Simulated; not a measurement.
# RhCuF2, PBE with spin-orbit coupling: a self-consistent calculation at fixed positions

Program: an electronic-structure code (development build), plane waves with its own PAW datasets. The cell is a known structure type with other elements put in, at an estimated volume. It was generated, and needn't be a real material.

## Input

Lengths are in Å, energies in eV and positions fractional. Keys for the starting density, mixing and convergence are left out.

```yaml
crystal:
  lattice:
    - [3.247042, 0.0, 0.0]
    - [-1.623521, 2.812023, 0.0]
    - [0.0, -1.874678, 6.041789]
  atoms:
    - { symbol: Rh, position: [0.5, 0.0, 0.5] }
    - { symbol: Cu, position: [0.0, 0.0, 0.0] }
    - { symbol: F, position: [0.111, 0.222, 0.333] }
    - { symbol: F, position: [0.889, 0.778, 0.667] }
kpoints:
  mp_grid: { grid: [6, 7, 3], shift: [0.0, 0.0, 0.5] }
magnetization:
  noncollinear: true
  spin_orbit: true
scf:
  occupations: { method: fermi_dirac }
hamiltonian:
  pseudopotentials: { kind: paw_fr }
  xc: pbe
basis:
  ecutwfc: 420
```

## Result

- Free energy: -14642.1679 eV per cell, -3660.5420 eV per atom (its zero depends on the PAW datasets)
- Energy extrapolated to zero smearing: -14642.1220 eV per cell
- Valence electrons: 50
- k-points at the start of the run: 64
- Spin: spinor wavefunctions, with every site's spin moment under 0.01 μB

Electrons near each atom are the smooth valence density's integral over a sphere (radii in Å: Rh 1.40, Cu 1.40, F 0.96). The spheres may overlap, only waves up to 11 Å⁻¹ are summed, and the values aren't ionic charges.

| Atom | Electrons |
|---|---|
| Rh 1 | 16.18 |
| Cu 2 | 18.26 |
| F 3 | 6.73 |
| F 4 | 6.73 |

Long-wave Fourier components of the smooth valence density, as its integral over the cell times exp(-iG·r), in electrons:

| h k l | d, Å | Re | Im |
|---|---|---|---|
| 0 0 1 | 6.042 | -3.82 | 0.00 |
| 0 0 2 | 3.021 | 19.9 | 0.00 |
| 0 1 -1 | 2.779 | 11.8 | 0.00 |
| 1 0 0 | 2.779 | 11.8 | 0.00 |
| 1 -1 0 | 2.779 | 11.8 | 0.00 |
| 0 1 0 | 2.686 | 25.3 | 0.00 |
| 1 0 -1 | 2.686 | 25.3 | 0.00 |
| 1 -1 1 | 2.686 | 25.3 | 0.00 |
| 0 1 -2 | 2.389 | 12.8 | 0.00 |
| 1 0 1 | 2.389 | 12.8 | 0.00 |
| 1 -1 -1 | 2.389 | 12.8 | 0.00 |
| 0 1 1 | 2.222 | -3.70 | 0.00 |
| 1 0 -2 | 2.222 | -3.70 | 0.00 |
| 1 -1 2 | 2.222 | -3.70 | 0.00 |

A later search on this cell and these settings reached a state 19 meV per atom lower, so the state above isn't the ground state.
